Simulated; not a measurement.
# CaNi2As2, a composed functional: a self-consistent calculation at fixed positions

Program: an electronic-structure code (development build), plane waves with its own PAW datasets. The cell is a known structure type with other elements put in, at an estimated volume. It was generated, and needn't be a real material.

## Input

Lengths are in Å, energies in eV and positions fractional. Keys for the starting density, mixing and convergence are left out.

```yaml
crystal:
  lattice:
    - [-2.706969, 2.679532, 0.0]
    - [0.0, 2.679532, 5.876812]
    - [2.706969, 2.679532, 0.0]
  atoms:
    - { symbol: Ca, position: [0.0, 0.0, 0.0] }
    - { symbol: Ni, position: [0.75, 0.5, 0.25] }
    - { symbol: Ni, position: [0.25, 0.5, 0.75] }
    - { symbol: As, position: [0.6368, 0.7264, 0.6368] }
    - { symbol: As, position: [0.3632, 0.2736, 0.3632] }
kpoints:
  mp_grid: { grid: [5, 3, 5], shift: [0.5, 0.0, 0.5] }
magnetization:
  spin_polarized: false
scf:
  occupations: { method: fermi_dirac, width: 0.0247 }
  lower_state_search: "off"
hamiltonian:
  pseudopotentials: { kind: paw }
  xc: { exchange: r2scan, correlation: pbesol }
basis:
  ecutwfc: 500
```

## Result

- Free energy: -23268.3400 eV per cell, -4653.6680 eV per atom (its zero depends on the PAW datasets)
- Energy extrapolated to zero smearing: -23268.3354 eV per cell
- Valence electrons: 76
- k-points at the start of the run: 24
- Spin: not polarised

Electrons near each atom are the smooth valence density's integral over a sphere (radii in Å: Ca 1.40, Ni 1.38, As 1.40). The spheres may overlap, only waves up to 11 Å⁻¹ are summed, and the values aren't ionic charges.

| Atom | Electrons |
|---|---|
| Ca 1 | 8.37 |
| Ni 2 | 18.04 |
| Ni 3 | 18.04 |
| As 4 | 14.43 |
| As 5 | 14.43 |

Long-wave Fourier components of the smooth valence density, as its integral over the cell times exp(-iG·r), in electrons:

| h k l | d, Å | Re | Im |
|---|---|---|---|
| 0 1 0 | 5.877 | -29.0 | 0.00 |
| 0 0 1 | 3.623 | -8.31 | 0.00 |
| 0 1 1 | 3.623 | -8.31 | 0.00 |
| 1 0 0 | 3.623 | -8.31 | 0.00 |
| 1 1 0 | 3.623 | -8.31 | 0.00 |
| 0 2 0 | 2.938 | 13.4 | 0.00 |
| 0 1 -1 | 2.731 | 21.0 | 0.00 |
| 0 2 1 | 2.731 | 21.0 | 0.00 |
| 1 2 0 | 2.731 | 21.0 | 0.00 |
| 1 -1 0 | 2.731 | 21.0 | 0.00 |
| 1 0 -1 | 2.707 | -2.04 | 0.00 |
| 1 1 1 | 2.679 | -2.11 | 0.00 |
| 1 1 -1 | 2.459 | 26.6 | 0.00 |
| 1 -1 -1 | 2.459 | 26.6 | 0.00 |

This state isn't known to be the ground state.
